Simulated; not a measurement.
# Gd3Zn11, a composed functional: a self-consistent calculation at fixed positions

Program: an electronic-structure code (development build), plane waves with its own PAW datasets. The cell matches entry 1523312 of the Crystallography Open Database, at 1.019 times its volume per atom.

## Input

Lengths are in Å, energies in eV and positions fractional. Keys for the starting density, mixing and convergence are left out.

```yaml
crystal:
  lattice:
    - [-2.22558501, 6.57309903, 4.44915729]
    - [2.22558501, -6.57309903, 4.44915729]
    - [2.22558501, 6.57309903, -4.44915729]
  atoms:
    - { symbol: Gd, position: [0.0, 0.0, 0.0] }
    - { symbol: Zn, position: [0.5, 0.5, 0.0] }
    - { symbol: Gd, position: [0.295, 0.0, 0.295] }
    - { symbol: Gd, position: [0.705, 0.0, 0.705] }
    - { symbol: Zn, position: [0.42, 0.287, 0.133] }
    - { symbol: Zn, position: [0.154, 0.287, 0.867] }
    - { symbol: Zn, position: [0.58, 0.713, 0.867] }
    - { symbol: Zn, position: [0.846, 0.713, 0.133] }
    - { symbol: Zn, position: [0.694, 0.354, 0.34] }
    - { symbol: Zn, position: [0.014, 0.354, 0.66] }
    - { symbol: Zn, position: [0.306, 0.646, 0.66] }
    - { symbol: Zn, position: [0.986, 0.646, 0.34] }
    - { symbol: Zn, position: [0.687, 0.187, 0.5] }
    - { symbol: Zn, position: [0.313, 0.813, 0.5] }
kpoints:
  mp_grid: { grid: [3, 5, 4], shift: [0.5, 0.0, 0.5] }
magnetization:
  spin_polarized: false
scf:
  occupations: { method: fermi_dirac }
  lower_state_search: "off"
hamiltonian:
  pseudopotentials: { kind: paw }
  xc:
    exchange: { pbe: { weight: 1.0, kappa: 0.505, mu: 0.1688 } }
    correlation: pbe
basis:
  ecutwfc: 420
```

## Result

- Free energy: -63997.1551 eV per cell, -4571.2254 eV per atom (its zero depends on the PAW datasets)
- Energy extrapolated to zero smearing: -63995.8242 eV per cell
- Valence electrons: 186
- k-points at the start of the run: 30
- Spin: not polarised

Electrons near each atom are the smooth valence density's integral over a sphere (radii in Å: Gd 1.40, Zn 1.40). The spheres may overlap, only waves up to 11 Å⁻¹ are summed, and the values aren't ionic charges.

| Atom | Electrons |
|---|---|
| Gd 1 | 15.80 |
| Zn 2 | 11.35 |
| Gd 3 | 15.90 |
| Gd 4 | 15.90 |
| Zn 5 | 11.33 |
| Zn 6 | 11.33 |
| Zn 7 | 11.33 |
| Zn 8 | 11.33 |
| Zn 9 | 11.39 |
| Zn 10 | 11.39 |
| Zn 11 | 11.39 |
| Zn 12 | 11.39 |
| Zn 13 | 11.25 |
| Zn 14 | 11.25 |

Long-wave Fourier components of the smooth valence density, as its integral over the cell times exp(-iG·r), in electrons:

| h k l | d, Å | Re | Im |
|---|---|---|---|
| 0 1 -1 | 7.369 | -5.05 | 0.00 |
| 1 0 0 | 7.369 | -5.05 | 0.00 |
| 1 -1 1 | 6.573 | -1.08 | 0.00 |
| 1 1 -1 | 4.449 | -9.41 | 0.00 |
| 0 0 1 | 4.216 | 1.31 | 0.00 |
| 1 -1 0 | 4.216 | 1.31 | 0.00 |
| 0 1 0 | 3.981 | 3.94 | 0.00 |
| 1 0 -1 | 3.981 | 3.94 | 0.00 |
| 1 -2 2 | 3.931 | -1.20 | 0.00 |
| 2 -1 1 | 3.931 | -1.21 | 0.00 |
| 0 2 -2 | 3.684 | -4.75 | 0.00 |
| 2 0 0 | 3.684 | -4.75 | 0.00 |
| 0 1 -2 | 3.405 | 0.14 | 0.00 |
| 1 0 1 | 3.405 | 0.15 | 0.00 |

This state isn't known to be the ground state.
